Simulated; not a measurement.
# Sn2O4B2Ru3La, a composed functional: a self-consistent calculation at fixed positions

Program: an electronic-structure code (development build), plane waves with its own PAW datasets. The cell is a stack of two films. It was generated, and needn't be a real material.

## Input

Lengths are in Å, energies in eV and positions fractional. Keys for the starting density, mixing and convergence are left out.

```yaml
crystal:
  lattice:
    - [3.151301, -0.025803, -0.019185]
    - [-0.043083, 5.367338, -0.028791]
    - [-0.063406, -0.05699, 10.287806]
  atoms:
    - { symbol: Sn, position: [0.324075, 0.826818, 0.111433] }
    - { symbol: Sn, position: [0.869106, 0.344253, 0.331772] }
    - { symbol: O, position: [0.390601, 0.522045, 0.243282] }
    - { symbol: O, position: [0.845372, 0.066534, 0.207532] }
    - { symbol: O, position: [0.394817, 0.167191, 0.42561] }
    - { symbol: O, position: [0.823836, 0.628801, 0.023195] }
    - { symbol: B, position: [0.247593, 0.255367, 0.720623] }
    - { symbol: B, position: [0.258398, 0.757671, 0.898877] }
    - { symbol: Ru, position: [0.735995, 0.504169, 0.80525] }
    - { symbol: Ru, position: [0.756641, 0.194383, 0.557477] }
    - { symbol: Ru, position: [0.784609, 0.010892, 0.794304] }
    - { symbol: La, position: [0.182283, 0.731174, 0.557546] }
kpoints:
  mp_grid: { grid: [6, 4, 2], shift: [0.5, 0.5, 0.5] }
magnetization:
  spin_polarized: false
scf:
  occupations: { method: fermi_dirac }
  lower_state_search: "off"
hamiltonian:
  pseudopotentials: { kind: paw }
  xc: { exchange: { slater: 0.66, rpbe: 0.34 }, correlation: pbe }
basis:
  ecutwfc: 420
```

## Result

- Free energy: -37704.2387 eV per cell, -3142.0199 eV per atom (its zero depends on the PAW datasets)
- Energy extrapolated to zero smearing: -37704.1073 eV per cell
- Valence electrons: 117
- k-points at the start of the run: 24
- Spin: not polarised

Electrons near each atom are the smooth valence density's integral over a sphere (radii in Å: Sn 1.40, O 0.95, B 1.15, Ru 1.40, La 1.40). The spheres may overlap, only waves up to 11 Å⁻¹ are summed, and the values aren't ionic charges.

| Atom | Electrons |
|---|---|
| Sn 1 | 12.46 |
| Sn 2 | 13.02 |
| O 3 | 5.68 |
| O 4 | 5.64 |
| O 5 | 5.86 |
| O 6 | 5.60 |
| B 7 | 2.97 |
| B 8 | 2.70 |
| Ru 9 | 15.21 |
| Ru 10 | 15.89 |
| Ru 11 | 15.28 |
| La 12 | 8.40 |

Long-wave Fourier components of the smooth valence density, as its integral over the cell times exp(-iG·r), in electrons:

| h k l | d, Å | Re | Im |
|---|---|---|---|
| 0 0 1 | 10.287 | -6.46 | 7.45 |
| 0 1 0 | 5.367 | 1.14 | -7.31 |
| 0 0 2 | 5.143 | -13.0 | 1.08 |
| 0 1 -1 | 4.780 | -0.76 | 22.3 |
| 0 1 1 | 4.737 | -3.63 | 29.2 |
| 0 1 -2 | 3.734 | -8.81 | 17.1 |
| 0 1 2 | 3.693 | 17.1 | -5.14 |
| 0 0 3 | 3.429 | -20.2 | -4.85 |
| 1 0 0 | 3.151 | 2.93 | 23.9 |
| 1 0 -1 | 3.023 | 15.8 | -3.74 |
| 1 0 1 | 3.002 | -19.1 | -0.25 |
| 0 1 -3 | 2.904 | -18.0 | 0.70 |
| 0 1 3 | 2.875 | -5.23 | -8.07 |
| 1 -1 0 | 2.737 | -18.2 | 2.58 |

This state isn't known to be the ground state.
